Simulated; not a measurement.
# Nd2Mn2Si4, PBE +U: a self-consistent calculation at fixed positions

Program: an electronic-structure code (development build), plane waves with its own PAW datasets. The cell is a known structure type with other elements put in, at an estimated volume. It was generated, and needn't be a real material.

## Input

Lengths are in Å, energies in eV and positions fractional. Keys for the starting density, mixing and convergence are left out.

```yaml
crystal:
  lattice:
    - [4.16257289, 0.0, 0.0]
    - [2.08128594, -8.65758008, 0.0]
    - [0.0, 0.0, -4.08303329]
  atoms:
    - { symbol: Nd, position: [0.1028, 0.7944, 0.75] }
    - { symbol: Nd, position: [0.8972, 0.2056, 0.25] }
    - { symbol: Mn, position: [0.7527, 0.4946, 0.75] }
    - { symbol: Mn, position: [0.2473, 0.5054, 0.25] }
    - { symbol: Si, position: [0.4614, 0.0772, 0.75] }
    - { symbol: Si, position: [0.5386, 0.9228, 0.25] }
    - { symbol: Si, position: [0.3232, 0.3536, 0.75] }
    - { symbol: Si, position: [0.6768, 0.6464, 0.25] }
kpoints:
  mp_grid: { grid: [5, 2, 5], shift: [0.0, 0.5, 0.5] }
magnetization:
  spin_polarized: true
scf:
  occupations: { method: gaussian, width: 0.0358 }
hamiltonian:
  pseudopotentials: { kind: paw }
  xc: pbe
  hubbard:
    projectors: all-electron-ortho-atomic
    sites:
      - { species: Mn, l: d, u_eff: 4.13 }
      - { species: Nd, l: f, u_eff: 3.21 }
basis:
  ecutwfc: 420
```

## Result

- Free energy: -25001.4969 eV per cell, -3125.1871 eV per atom (its zero depends on the PAW datasets)
- Energy extrapolated to zero smearing: -25001.4959 eV per cell
- Valence electrons: 74
- k-points at the start of the run: 15
- Spin: collinear
- Total spin moment of the cell: about 1.2 μB

Electrons near each atom are the smooth valence density's integral over a sphere (radii in Å: Nd 1.40, Mn 1.40, Si 1.40). The spheres may overlap, only waves up to 11 Å⁻¹ are summed, and the values aren't ionic charges. The spin moments are the program's own, from other spheres that don't overlap.

| Atom | Electrons | Spin moment, μB |
|---|---|---|
| Nd 1 | 11.55 | -3.10 |
| Nd 2 | 11.55 | -3.10 |
| Mn 3 | 14.54 | 3.72 |
| Mn 4 | 14.54 | 3.72 |
| Si 5 | 3.49 | 0.00 |
| Si 6 | 3.49 | 0.00 |
| Si 7 | 3.74 | -0.10 |
| Si 8 | 3.74 | -0.10 |

Long-wave Fourier components of the smooth valence density, as its integral over the cell times exp(-iG·r), in electrons:

| h k l | d, Å | Re | Im |
|---|---|---|---|
| 0 1 0 | 8.658 | -19.6 | 0.00 |
| 0 2 0 | 4.329 | 10.1 | 0.00 |
| 1 0 0 | 4.047 | 8.94 | 0.00 |
| 1 1 0 | 4.047 | 8.95 | 0.00 |
| 0 1 1 | 3.693 | -10.5 | 0.00 |
| 0 1 -1 | 3.693 | 10.5 | 0.00 |
| 1 2 0 | 3.376 | -5.69 | 0.00 |
| 1 -1 0 | 3.376 | -5.68 | 0.00 |
| 0 2 1 | 2.970 | -8.47 | 0.00 |
| 0 2 -1 | 2.970 | 8.47 | 0.00 |
| 0 3 0 | 2.886 | -27.2 | 0.00 |
| 1 0 1 | 2.874 | -10.6 | 0.00 |
| 1 0 -1 | 2.874 | 10.6 | 0.00 |
| 1 1 1 | 2.874 | 10.6 | 0.00 |

This state isn't known to be the ground state. An open f shell has many self-consistent states, and a run often ends in a higher one.
